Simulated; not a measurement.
# Ba2Co2S4, a composed functional: a self-consistent calculation at fixed positions

Program: an electronic-structure code (development build), plane waves with its own PAW datasets. The cell is strained, with displaced atoms. It was generated, and needn't be a real material.

## Input

Lengths are in Å, energies in eV and positions fractional. Keys for the starting density, mixing and convergence are left out.

```yaml
crystal:
  lattice:
    - [4.49104, -0.022515, -0.010343]
    - [-0.044031, 8.870644, -0.09058]
    - [0.02369, -0.046525, 4.525474]
  atoms:
    - { symbol: Ba, position: [0.692906, 0.200713, 0.272715] }
    - { symbol: Ba, position: [0.229894, 0.799586, 0.765568] }
    - { symbol: Co, position: [0.710188, 0.569568, 0.25907] }
    - { symbol: Co, position: [0.263433, 0.405601, 0.754689] }
    - { symbol: S, position: [0.793459, 0.839659, 0.247488] }
    - { symbol: S, position: [0.258749, 0.158915, 0.744446] }
    - { symbol: S, position: [0.186755, 0.499134, 0.167445] }
    - { symbol: S, position: [0.780124, 0.511557, 0.752476] }
kpoints:
  mp_grid: { grid: [3, 1, 3], shift: [0, 0, 0] }
magnetization:
  spin_polarized: false
scf:
  occupations: { method: fermi_dirac }
hamiltonian:
  pseudopotentials: { kind: paw }
  xc: { preset: r2scan0, exx: 0.09 }
basis:
  ecutwfc: 500
```

## Result

The hybrid ran on the mesh above. Its free energy and density were then corrected to a 4×2×4 mesh, by adding the change that an r2SCAN run showed between the two meshes.

- Free energy: -25821.6307 eV per cell, -3227.7038 eV per atom (its zero depends on the PAW datasets)
- Valence electrons: 78
- k-points at the start of the run: 5
- Spin: not polarised

Electrons near each atom are the smooth valence density's integral over a sphere (radii in Å: Ba 1.40, Co 1.39, S 1.32). The spheres may overlap, only waves up to 11 Å⁻¹ are summed, and the values aren't ionic charges.

| Atom | Electrons |
|---|---|
| Ba 1 | 7.37 |
| Ba 2 | 7.36 |
| Co 3 | 16.71 |
| Co 4 | 16.97 |
| S 5 | 5.36 |
| S 6 | 5.46 |
| S 7 | 5.59 |
| S 8 | 5.45 |

Long-wave Fourier components of the smooth valence density, as its integral over the cell times exp(-iG·r), in electrons:

| h k l | d, Å | Re | Im |
|---|---|---|---|
| 0 1 0 | 8.869 | -28.0 | -1.81 |
| 0 0 1 | 4.525 | 1.41 | 0.60 |
| 1 0 0 | 4.491 | -2.84 | -0.62 |
| 0 2 0 | 4.434 | 9.99 | 1.81 |
| 0 1 -1 | 4.064 | -12.1 | 0.15 |
| 1 -1 0 | 4.023 | 13.0 | -3.82 |
| 0 1 1 | 3.998 | 8.77 | 1.39 |
| 1 1 0 | 3.991 | -8.87 | 1.56 |
| 0 2 -1 | 3.200 | 21.7 | 4.70 |
| 1 0 1 | 3.192 | 34.4 | -0.67 |
| 1 0 -1 | 3.183 | -32.4 | -5.65 |
| 1 -2 0 | 3.171 | -21.4 | 0.20 |
| 1 2 0 | 3.140 | 20.4 | 6.75 |
| 0 2 1 | 3.135 | -19.1 | -1.45 |

This state isn't known to be the ground state.
